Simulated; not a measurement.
# CaSnB2O6, a composed functional: a self-consistent calculation at fixed positions

Program: an electronic-structure code (development build), plane waves with its own PAW datasets. The cell is strained, with displaced atoms. It was generated, and needn't be a real material.

## Input

Lengths are in Å, energies in eV and positions fractional. Keys for the starting density, mixing and convergence are left out.

```yaml
crystal:
  lattice:
    - [2.362821, 4.11149, -0.005678]
    - [-2.380517, 4.121707, 0.015417]
    - [-2.397893, 1.383508, 5.171539]
  atoms:
    - { symbol: Ca, position: [0.994059, 0.021317, 0.9945] }
    - { symbol: Sn, position: [0.515892, 0.995009, 0.502067] }
    - { symbol: B, position: [0.239262, 0.527295, 0.712989] }
    - { symbol: B, position: [0.769137, 0.467829, 0.289006] }
    - { symbol: O, position: [0.521563, 0.212856, 0.728788] }
    - { symbol: O, position: [0.27009, 0.772423, 0.733635] }
    - { symbol: O, position: [0.929698, 0.550543, 0.719656] }
    - { symbol: O, position: [0.473616, 0.797193, 0.272451] }
    - { symbol: O, position: [0.72105, 0.222088, 0.262813] }
    - { symbol: O, position: [0.044545, 0.44019, 0.275659] }
kpoints:
  mp_grid: { grid: [5, 5, 4], shift: [0.0, 0.0, 0.0] }
magnetization:
  spin_polarized: false
scf:
  occupations: { method: fermi_dirac }
  lower_state_search: "off"
hamiltonian:
  pseudopotentials: { kind: paw }
  xc:
    exchange: { pbe: { weight: 1.0, kappa: 0.729, mu: 0.2166 } }
    correlation: lda
basis:
  ecutwfc: 420
```

## Result

- Free energy: -11689.0842 eV per cell, -1168.9084 eV per atom (its zero depends on the PAW datasets)
- Energy extrapolated to zero smearing: -11689.0842 eV per cell
- Valence electrons: 66
- k-points at the start of the run: 51
- Spin: not polarised

Electrons near each atom are the smooth valence density's integral over a sphere (radii in Å: Ca 1.40, Sn 1.40, B 1.15, O 0.95). The spheres may overlap, only waves up to 11 Å⁻¹ are summed, and the values aren't ionic charges.

| Atom | Electrons |
|---|---|
| Ca 1 | 8.72 |
| Sn 2 | 13.13 |
| B 3 | 5.52 |
| B 4 | 5.75 |
| O 5 | 5.98 |
| O 6 | 6.03 |
| O 7 | 6.01 |
| O 8 | 5.94 |
| O 9 | 6.01 |
| O 10 | 6.08 |

Long-wave Fourier components of the smooth valence density, as the integral over the cell of the density times exp(-iG·r), in electrons:

| h k l | d, Å | Re | Im |
|---|---|---|---|
| 0 0 1 | 5.159 | -8.67 | 0.35 |
| 0 1 1 | 3.988 | -5.27 | -1.58 |
| 1 1 0 | 3.976 | -4.16 | -0.70 |
| 1 0 0 | 3.959 | -4.67 | 1.81 |
| 1 1 1 | 3.638 | 7.07 | -0.52 |
| 1 0 -1 | 3.634 | 7.69 | -0.71 |
| 0 1 0 | 3.622 | 7.50 | -0.94 |
| 0 1 2 | 2.832 | 19.6 | 0.40 |
| 1 1 -1 | 2.816 | 21.7 | -1.24 |
| 1 0 1 | 2.806 | 19.0 | -0.64 |
| 0 0 2 | 2.580 | -13.4 | -0.16 |
| 1 0 -2 | 2.479 | 0.46 | 0.09 |
| 1 1 2 | 2.477 | 1.07 | 0.93 |
| 0 1 -1 | 2.464 | 2.37 | -0.76 |

This state isn't known to be the ground state.
